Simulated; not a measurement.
# Nb2P2, PBE with spin-orbit coupling: a self-consistent calculation at fixed positions

Program: an electronic-structure code (development build), plane waves with its own PAW datasets. The cell is strained, with displaced atoms. It was generated, and needn't be a real material.

## Input

Lengths are in Å, energies in eV and positions fractional. Keys for the starting density, mixing and convergence are left out.

```yaml
crystal:
  lattice:
    - [-0.019404, 3.365094, 0.003808]
    - [3.383454, -0.019404, 0.022639]
    - [1.643283, 1.666328, -5.721243]
  atoms:
    - { symbol: Nb, position: [0.976076, 0.02336, 0.99013], spin: 1, spin_axis: [0.26584, 0.26957, -0.92556] }
    - { symbol: Nb, position: [0.809747, 0.195079, 0.489724], spin: 1, spin_axis: [0.26584, 0.26957, -0.92556] }
    - { symbol: P, position: [0.467341, 0.446159, 0.006019] }
    - { symbol: P, position: [0.260318, 0.721352, 0.522858] }
kpoints:
  mp_grid: { grid: [6, 6, 3], shift: [0.5, 0.5, 0.5] }
magnetization:
  noncollinear: true
  spin_orbit: true
scf:
  occupations: { method: fermi_dirac }
hamiltonian:
  pseudopotentials: { kind: paw_fr }
  xc: pbe
basis:
  ecutwfc: 420
```

## Result

- Free energy: -10618.4310 eV per cell, -2654.6077 eV per atom (its zero depends on the PAW datasets)
- Energy extrapolated to zero smearing: -10618.3929 eV per cell
- Valence electrons: 36
- k-points at the start of the run: 108
- Spin: spinor wavefunctions, with every site's spin moment under 0.01 μB

Electrons near each atom are the smooth valence density's integral over a sphere (radii in Å: Nb 1.40, P 1.39). The spheres may overlap, only waves up to 11 Å⁻¹ are summed, and the values aren't ionic charges.

| Atom | Electrons |
|---|---|
| Nb 1 | 11.73 |
| Nb 2 | 11.68 |
| P 3 | 5.19 |
| P 4 | 5.12 |

Long-wave Fourier components of the smooth valence density, as its integral over the cell times exp(-iG·r), in electrons:

| h k l | d, Å | Re | Im |
|---|---|---|---|
| 0 0 1 | 5.734 | 0.04 | 0.37 |
| 0 1 0 | 3.257 | 7.57 | -6.77 |
| 0 1 1 | 3.233 | 2.46 | 3.33 |
| 1 0 0 | 3.231 | 7.83 | 5.45 |
| 1 0 1 | 3.227 | 3.25 | -3.75 |
| 0 0 2 | 2.867 | 16.0 | 1.04 |
| 0 1 -1 | 2.550 | 3.13 | 2.53 |
| 1 0 -1 | 2.529 | 1.90 | -3.62 |
| 1 0 2 | 2.523 | 5.09 | 5.51 |
| 0 1 2 | 2.517 | 6.96 | -4.20 |
| 1 -1 0 | 2.400 | 1.06 | 4.85 |
| 1 1 1 | 2.372 | -0.14 | 0.60 |
| 1 -1 1 | 2.220 | 8.89 | -1.47 |
| 1 -1 -1 | 2.207 | 8.61 | -2.21 |

This state isn't known to be the ground state.
